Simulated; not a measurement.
# Hg3Nd, PBE: a self-consistent calculation at fixed positions

Program: an electronic-structure code (development build), plane waves with its own PAW datasets. The cell is a crystal's, with a point defect. It was generated, and needn't be a real material.

## Input

Lengths are in Å, energies in eV and positions fractional. Keys for the starting density, mixing and convergence are left out.

```yaml
crystal:
  lattice:
    - [4.69968, 0.09891, -0.013123]
    - [0.09891, 4.631049, -0.021678]
    - [-0.013123, -0.021678, 4.939993]
  atoms:
    - { symbol: Hg, position: [0.972939, 0.513395, 0.552808] }
    - { symbol: Nd, position: [0.518196, 0.038882, 0.51424] }
    - { symbol: Hg, position: [0.52179, 0.498483, 0.975115] }
    - { symbol: Hg, position: [0.00095, 0.978993, 0.004103] }
kpoints:
  mp_grid: { grid: [4, 4, 4], shift: [0.5, 0.5, 0.0] }
magnetization:
  spin_polarized: false
scf:
  occupations: { method: fermi_dirac }
  lower_state_search: "off"
hamiltonian:
  pseudopotentials: { kind: paw }
  xc: pbe
basis:
  ecutwfc: 420
```

## Result

- Free energy: -48770.8374 eV per cell, -12192.7094 eV per atom (its zero depends on the PAW datasets)
- Energy extrapolated to zero smearing: -48770.4607 eV per cell
- Valence electrons: 74
- k-points at the start of the run: 32
- Spin: not polarised

Electrons near each atom are the smooth valence density's integral over a sphere (radii in Å: Hg 1.40, Nd 1.40). The spheres may overlap, only waves up to 11 Å⁻¹ are summed, and the values aren't ionic charges.

| Atom | Electrons |
|---|---|
| Hg 1 | 18.60 |
| Nd 2 | 11.48 |
| Hg 3 | 18.58 |
| Hg 4 | 18.56 |

Long-wave Fourier components of the smooth valence density, as its integral over the cell times exp(-iG·r), in electrons:

| h k l | d, Å | Re | Im |
|---|---|---|---|
| 0 0 1 | 4.940 | 7.22 | 8.46 |
| 1 0 0 | 4.696 | 6.47 | 6.02 |
| 0 1 0 | 4.628 | -6.86 | 0.95 |
| 1 0 -1 | 3.413 | -3.96 | -2.54 |
| 1 0 1 | 3.395 | -6.23 | -0.09 |
| 0 1 -1 | 3.392 | 5.89 | 8.66 |
| 1 1 0 | 3.368 | 6.55 | 1.45 |
| 0 1 1 | 3.362 | 5.60 | -3.86 |
| 1 -1 0 | 3.229 | 6.38 | -7.99 |
| 1 1 -1 | 2.796 | 39.3 | 1.67 |
| 1 1 1 | 2.770 | 39.7 | -3.84 |
| 1 -1 1 | 2.706 | 39.6 | -2.37 |
| 1 -1 -1 | 2.699 | 37.0 | 2.83 |
| 0 0 2 | 2.470 | 33.1 | -4.61 |

This state isn't known to be the ground state.
